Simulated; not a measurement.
# Sm2S2, r2SCAN +U: a self-consistent calculation at fixed positions

Program: an electronic-structure code (development build), plane waves with its own PAW datasets. The cell is a known structure type with other elements put in, at an estimated volume. It was generated, and needn't be a real material.

## Input

Lengths are in Å, energies in eV and positions fractional. Keys for the starting density, mixing and convergence are left out.

```yaml
crystal:
  lattice:
    - [5.87433004, 2.93716502, 2.93716502]
    - [2.93716502, 5.87433004, 2.93716502]
    - [2.93716502, 2.93716502, 5.87433004]
  symmetry: { detect: false, time_reversal: true }
  atoms:
    - { symbol: Sm, position: [0.0, 0.0, 0.0], spin: 6.0 }
    - { symbol: Sm, position: [0.5, 0.5, 0.5], spin: 6.0 }
    - { symbol: S, position: [0.25, 0.25, 0.25] }
    - { symbol: S, position: [0.75, 0.75, 0.75] }
kpoints:
  mp_grid: { grid: [5, 5, 5], shift: [0.5, 0.5, 0.5] }
magnetization:
  spin_polarized: true
scf:
  occupations: { method: fermi_dirac, width: 0.0598 }
hamiltonian:
  pseudopotentials: { kind: paw }
  xc: r2scan
  hubbard:
    projectors: all-electron-ortho-atomic
    sites: [{ species: Sm, l: f, u_eff: 6.25 }]
basis:
  ecutwfc: 500
```

## Result

- Free energy: -18336.9017 eV per cell, -4584.2254 eV per atom (its zero depends on the PAW datasets)
- Energy extrapolated to zero smearing: -18336.9016 eV per cell
- Valence electrons: 44
- k-points at the start of the run: 63
- Spin: collinear
- Total spin moment of the cell: about 12.0 μB

Electrons near each atom are the smooth valence density's integral over a sphere (radii in Å: Sm 1.40, S 1.32). The spheres may overlap, only waves up to 11 Å⁻¹ are summed, and the values aren't ionic charges. The spin moments are the program's own, from other spheres that don't overlap.

| Atom | Electrons | Spin moment, μB |
|---|---|---|
| Sm 1 | 13.84 | 5.87 |
| Sm 2 | 13.84 | 5.87 |
| S 3 | 5.45 | -0.07 |
| S 4 | 5.45 | -0.07 |

Long-wave Fourier components of the smooth valence density, as its integral over the cell times exp(-iG·r), in electrons:

| h k l | d, Å | Re | Im |
|---|---|---|---|
| 1 0 1 | 3.392 | 13.2 | 0.00 |
| 1 1 0 | 3.392 | 13.2 | 0.00 |
| 2 2 2 | 3.392 | 13.2 | 0.00 |
| 0 1 1 | 3.392 | 13.2 | 0.00 |
| 1 1 2 | 2.937 | 22.7 | 0.00 |
| 1 2 1 | 2.937 | 22.7 | 0.00 |
| 2 1 1 | 2.937 | 22.7 | 0.00 |
| 0 1 -1 | 2.077 | 13.1 | 0.00 |
| 3 2 3 | 2.077 | 13.1 | 0.00 |
| 1 -1 0 | 2.077 | 13.1 | 0.00 |
| 2 3 3 | 2.077 | 13.1 | 0.00 |
| 1 0 -1 | 2.077 | 13.1 | 0.00 |
| 3 3 2 | 2.077 | 13.1 | 0.00 |
| 1 2 0 | 1.986 | -0.03 | 0.00 |

This state isn't known to be the ground state. An open f shell has many self-consistent states, and a run often ends in a higher one.
